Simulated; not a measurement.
# B8Mo2Th2, PBE: a self-consistent calculation at fixed positions

Program: an electronic-structure code (development build), plane waves with its own PAW datasets. The cell is strained, with displaced atoms. It was generated, and needn't be a real material.

## Input

Lengths are in Å, energies in eV and positions fractional. Keys for the starting density, mixing and convergence are left out.

```yaml
crystal:
  lattice:
    - [3.805988, 4.821263, 0.109857]
    - [3.800856, -4.817288, 0.001441]
    - [-0.056103, -0.042331, -3.775735]
  atoms:
    - { symbol: B, position: [0.374153, 0.376428, 0.485516] }
    - { symbol: B, position: [0.621261, 0.608385, 0.495826] }
    - { symbol: Mo, position: [0.165481, 0.163807, 0.978938] }
    - { symbol: Mo, position: [0.821498, 0.822254, 0.996875] }
    - { symbol: B, position: [0.089591, 0.906741, 0.49062] }
    - { symbol: B, position: [0.907454, 0.102099, 0.492297] }
    - { symbol: B, position: [0.396646, 0.081705, 0.490709] }
    - { symbol: B, position: [0.61795, 0.921779, 0.485847] }
    - { symbol: B, position: [0.079941, 0.381937, 0.513808] }
    - { symbol: B, position: [0.924337, 0.619232, 0.486009] }
    - { symbol: Th, position: [0.297485, 0.695623, 0.018972] }
    - { symbol: Th, position: [0.701006, 0.312752, 0.979612] }
kpoints:
  mp_grid: { grid: [3, 3, 5], shift: [0.0, 0.0, 0.5] }
magnetization:
  spin_polarized: false
scf:
  occupations: { method: fermi_dirac }
  lower_state_search: "off"
hamiltonian:
  pseudopotentials: { kind: paw }
  xc: pbe
basis:
  ecutwfc: 420
```

## Result

- Free energy: -37632.8619 eV per cell, -3136.0718 eV per atom (its zero depends on the PAW datasets)
- Energy extrapolated to zero smearing: -37632.7721 eV per cell
- Valence electrons: 76
- k-points at the start of the run: 23
- Spin: not polarised

Electrons near each atom are the smooth valence density's integral over a sphere (radii in Å: B 1.15, Mo 1.40, Th 1.40). The spheres may overlap, only waves up to 11 Å⁻¹ are summed, and the values aren't ionic charges.

| Atom | Electrons |
|---|---|
| B 1 | 3.14 |
| B 2 | 3.12 |
| Mo 3 | 12.94 |
| Mo 4 | 12.94 |
| B 5 | 3.18 |
| B 6 | 3.22 |
| B 7 | 3.02 |
| B 8 | 3.04 |
| B 9 | 3.12 |
| B 10 | 3.10 |
| Th 11 | 8.72 |
| Th 12 | 8.74 |

Long-wave Fourier components of the smooth valence density, as its integral over the cell times exp(-iG·r), in electrons:

| h k l | d, Å | Re | Im |
|---|---|---|---|
| 1 0 0 | 5.971 | 7.10 | 0.55 |
| 0 1 0 | 5.968 | 6.03 | 0.33 |
| 1 -1 0 | 4.818 | 13.1 | -0.46 |
| 1 1 0 | 3.802 | -2.24 | -0.93 |
| 0 0 1 | 3.774 | 15.4 | 0.79 |
| 1 0 -1 | 3.245 | 4.58 | -0.49 |
| 0 1 -1 | 3.203 | 2.09 | 0.32 |
| 0 1 1 | 3.176 | 6.02 | 1.09 |
| 1 0 1 | 3.138 | 4.23 | 1.06 |
| 1 -1 -1 | 3.004 | 7.11 | -1.26 |
| 2 0 0 | 2.986 | -11.4 | -0.84 |
| 0 2 0 | 2.984 | -10.9 | -0.48 |
| 2 -1 0 | 2.960 | 10.3 | 0.56 |
| 1 -2 0 | 2.958 | 10.1 | 0.17 |

This state isn't known to be the ground state.
